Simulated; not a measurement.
# Ru4Hf2, PBEsol: a self-consistent calculation at fixed positions

Program: an electronic-structure code (development build), plane waves with its own PAW datasets. The cell is a known structure type with other elements put in, at an estimated volume. It was generated, and needn't be a real material.

## Input

Lengths are in Å, energies in eV and positions fractional. Keys for the starting density, mixing and convergence are left out.

```yaml
crystal:
  lattice:
    - [0.0, 3.605885, 3.605885]
    - [3.605885, 0.0, 3.605885]
    - [3.605885, 3.605885, 0.0]
  atoms:
    - { symbol: Ru, position: [0.625, 0.625, 0.625] }
    - { symbol: Ru, position: [0.125, 0.625, 0.625] }
    - { symbol: Ru, position: [0.625, 0.625, 0.125] }
    - { symbol: Ru, position: [0.625, 0.125, 0.625] }
    - { symbol: Hf, position: [0.0, 0.0, 0.0] }
    - { symbol: Hf, position: [0.25, 0.25, 0.25] }
kpoints:
  mp_grid: { grid: [4, 4, 4], shift: [0.0, 0.0, 0.0] }
magnetization:
  spin_polarized: false
scf:
  occupations: { method: fermi_dirac }
  lower_state_search: "off"
hamiltonian:
  pseudopotentials: { kind: paw }
  xc: pbesol
basis:
  ecutwfc: 420
```

## Result

- Free energy: -54464.0608 eV per cell, -9077.3435 eV per atom (its zero depends on the PAW datasets)
- Energy extrapolated to zero smearing: -54463.9394 eV per cell
- Valence electrons: 116
- k-points at the start of the run: 8
- Spin: not polarised

Electrons near each atom are the smooth valence density's integral over a sphere (radii in Å: Ru 1.40, Hf 1.40). The spheres may overlap, only waves up to 11 Å⁻¹ are summed, and the values aren't ionic charges.

| Atom | Electrons |
|---|---|
| Ru 1 | 15.56 |
| Ru 2 | 15.56 |
| Ru 3 | 15.56 |
| Ru 4 | 15.56 |
| Hf 5 | 24.05 |
| Hf 6 | 24.05 |

Long-wave Fourier components of the smooth valence density, as its integral over the cell times exp(-iG·r), in electrons:

| h k l | d, Å | Re | Im |
|---|---|---|---|
| 0 0 1 | 4.164 | 3.48 | -3.48 |
| 0 1 0 | 4.164 | 3.48 | -3.48 |
| 1 0 0 | 4.164 | 3.48 | -3.48 |
| 1 1 1 | 4.164 | 3.48 | 3.48 |
| 1 2 1 | 2.550 | 30.7 | 0.00 |
| 2 1 1 | 2.550 | 30.7 | 0.00 |
| 0 1 -1 | 2.550 | 30.7 | 0.00 |
| 1 0 -1 | 2.550 | 30.7 | 0.00 |
| 1 1 2 | 2.550 | 30.7 | 0.00 |
| 1 -1 0 | 2.550 | 30.7 | 0.00 |
| 0 1 2 | 2.174 | 22.6 | 22.6 |
| 0 2 1 | 2.174 | 22.6 | 22.6 |
| 1 0 2 | 2.174 | 22.6 | 22.6 |
| 1 1 -1 | 2.174 | 22.6 | -22.6 |

This state isn't known to be the ground state.
